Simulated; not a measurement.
# Te2K4, a composed functional: a self-consistent calculation at fixed positions

Program: an electronic-structure code (development build), plane waves with its own PAW datasets. The cell is disordered. It was generated, and needn't be a real material.

## Input

Lengths are in Å, energies in eV and positions fractional. Keys for the starting density, mixing and convergence are left out.

```yaml
crystal:
  lattice:
    - [6.60926, -0.407195, 0.024009]
    - [-0.023213, 7.035216, 1.321533]
    - [1.124752, -0.766774, 5.903095]
  atoms:
    - { symbol: Te, position: [0.626899, 0.348539, 0.061943] }
    - { symbol: Te, position: [0.88533, 0.966071, 0.080428] }
    - { symbol: K, position: [0.30866, 0.705119, 0.014783] }
    - { symbol: K, position: [0.225291, 0.330983, 0.529486] }
    - { symbol: K, position: [0.760713, 0.593936, 0.481465] }
    - { symbol: K, position: [0.682477, 0.074694, 0.619971] }
kpoints:
  mp_grid: { grid: [3, 3, 3], shift: [0.0, 0.0, 0.5] }
magnetization:
  spin_polarized: false
scf:
  occupations: { method: fermi_dirac }
  lower_state_search: "off"
hamiltonian:
  pseudopotentials: { kind: paw }
  xc: { exchange: r2scan, correlation: pbe }
basis:
  ecutwfc: 500
```

## Result

- Free energy: -20162.7778 eV per cell, -3360.4630 eV per atom (its zero depends on the PAW datasets)
- Energy extrapolated to zero smearing: -20162.7524 eV per cell
- Valence electrons: 68
- k-points at the start of the run: 14
- Spin: not polarised

Electrons near each atom are the smooth valence density's integral over a sphere (radii in Å: Te 1.40, K 1.40). The spheres may overlap, only waves up to 11 Å⁻¹ are summed, and the values aren't ionic charges.

| Atom | Electrons |
|---|---|
| Te 1 | 14.11 |
| Te 2 | 14.09 |
| K 3 | 7.83 |
| K 4 | 7.81 |
| K 5 | 7.84 |
| K 6 | 7.85 |

Long-wave Fourier components of the smooth valence density, as its integral over the cell times exp(-iG·r), in electrons:

| h k l | d, Å | Re | Im |
|---|---|---|---|
| 0 1 0 | 7.127 | 0.39 | -7.25 |
| 1 0 0 | 6.474 | -3.39 | 19.7 |
| 0 0 1 | 5.926 | 12.9 | -7.39 |
| 1 -1 0 | 4.983 | 7.50 | -0.04 |
| 1 0 1 | 4.887 | 3.07 | 2.22 |
| 0 1 1 | 4.719 | 8.11 | 4.51 |
| 1 1 0 | 4.622 | 16.8 | 15.3 |
| 0 1 -1 | 4.410 | 4.70 | 2.34 |
| 1 -1 1 | 4.031 | -7.39 | -9.83 |
| 1 1 1 | 4.030 | 32.1 | -1.18 |
| 1 0 -1 | 3.990 | -5.87 | 6.81 |
| 1 -1 -1 | 3.628 | 2.85 | 3.15 |
| 0 2 0 | 3.564 | 4.07 | 6.61 |
| 1 1 -1 | 3.352 | 28.4 | 14.2 |

This state isn't known to be the ground state.
